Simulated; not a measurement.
# Cu2Yb2As4, r2SCAN: a self-consistent calculation at fixed positions

Program: an electronic-structure code (development build), plane waves with its own PAW datasets. The cell is disordered. It was generated, and needn't be a real material.

## Input

Lengths are in Å, energies in eV and positions fractional. Keys for the starting density, mixing and convergence are left out.

```yaml
crystal:
  lattice:
    - [5.369854, -0.408181, 0.107346]
    - [0.287099, 5.424284, -0.61133]
    - [0.458973, 0.155893, 5.268197]
  atoms:
    - { symbol: Cu, position: [0.93876, 0.305747, 0.678193] }
    - { symbol: Cu, position: [0.653301, 0.001607, 0.996968] }
    - { symbol: Yb, position: [0.459137, 0.556138, 0.742916] }
    - { symbol: Yb, position: [0.800625, 0.484861, 0.206075] }
    - { symbol: As, position: [0.231324, 0.958543, 0.55168] }
    - { symbol: As, position: [0.683231, 0.974243, 0.468009] }
    - { symbol: As, position: [0.094387, 0.871653, 0.00451] }
    - { symbol: As, position: [0.275761, 0.260712, 0.138214] }
kpoints:
  mp_grid: { grid: [4, 4, 4], shift: [0.0, 0.5, 0.0] }
magnetization:
  spin_polarized: false
scf:
  occupations: { method: fermi_dirac }
  lower_state_search: standard
hamiltonian:
  pseudopotentials: { kind: paw }
  xc: r2scan
basis:
  ecutwfc: 500
```

## Result

- Free energy: -60333.7209 eV per cell, -7541.7151 eV per atom (its zero depends on the PAW datasets)
- Energy extrapolated to zero smearing: -60333.6126 eV per cell
- Valence electrons: 146
- k-points at the start of the run: 32
- Spin: not polarised

Electrons near each atom are the smooth valence density's integral over a sphere (radii in Å: Cu 1.40, Yb 1.40, As 1.40). The spheres may overlap, only waves up to 11 Å⁻¹ are summed, and the values aren't ionic charges.

| Atom | Electrons |
|---|---|
| Cu 1 | 18.55 |
| Cu 2 | 18.58 |
| Yb 3 | 22.15 |
| Yb 4 | 22.13 |
| As 5 | 14.20 |
| As 6 | 14.22 |
| As 7 | 14.25 |
| As 8 | 14.24 |

Long-wave Fourier components of the smooth valence density, as the integral over the cell of the density times exp(-iG·r), in electrons:

| h k l | d, Å | Re | Im |
|---|---|---|---|
| 0 1 0 | 5.449 | 4.61 | -9.37 |
| 1 0 0 | 5.356 | -2.46 | 14.1 |
| 0 0 1 | 5.247 | 10.8 | 7.98 |
| 1 0 1 | 3.956 | 11.6 | -5.81 |
| 0 1 -1 | 3.930 | 3.54 | 4.45 |
| 1 -1 0 | 3.853 | -3.48 | 5.84 |
| 1 1 0 | 3.788 | 3.75 | -18.5 |
| 0 1 1 | 3.645 | -3.60 | -0.85 |
| 1 0 -1 | 3.570 | -14.1 | 9.77 |
| 1 -1 1 | 3.313 | -25.2 | -5.14 |
| 1 1 1 | 3.101 | 0.88 | 48.9 |
| 1 1 -1 | 3.042 | -10.4 | -11.3 |
| 1 -1 -1 | 2.933 | 34.7 | -11.0 |
| 0 2 0 | 2.724 | 37.3 | 20.0 |

This state isn't known to be the ground state.
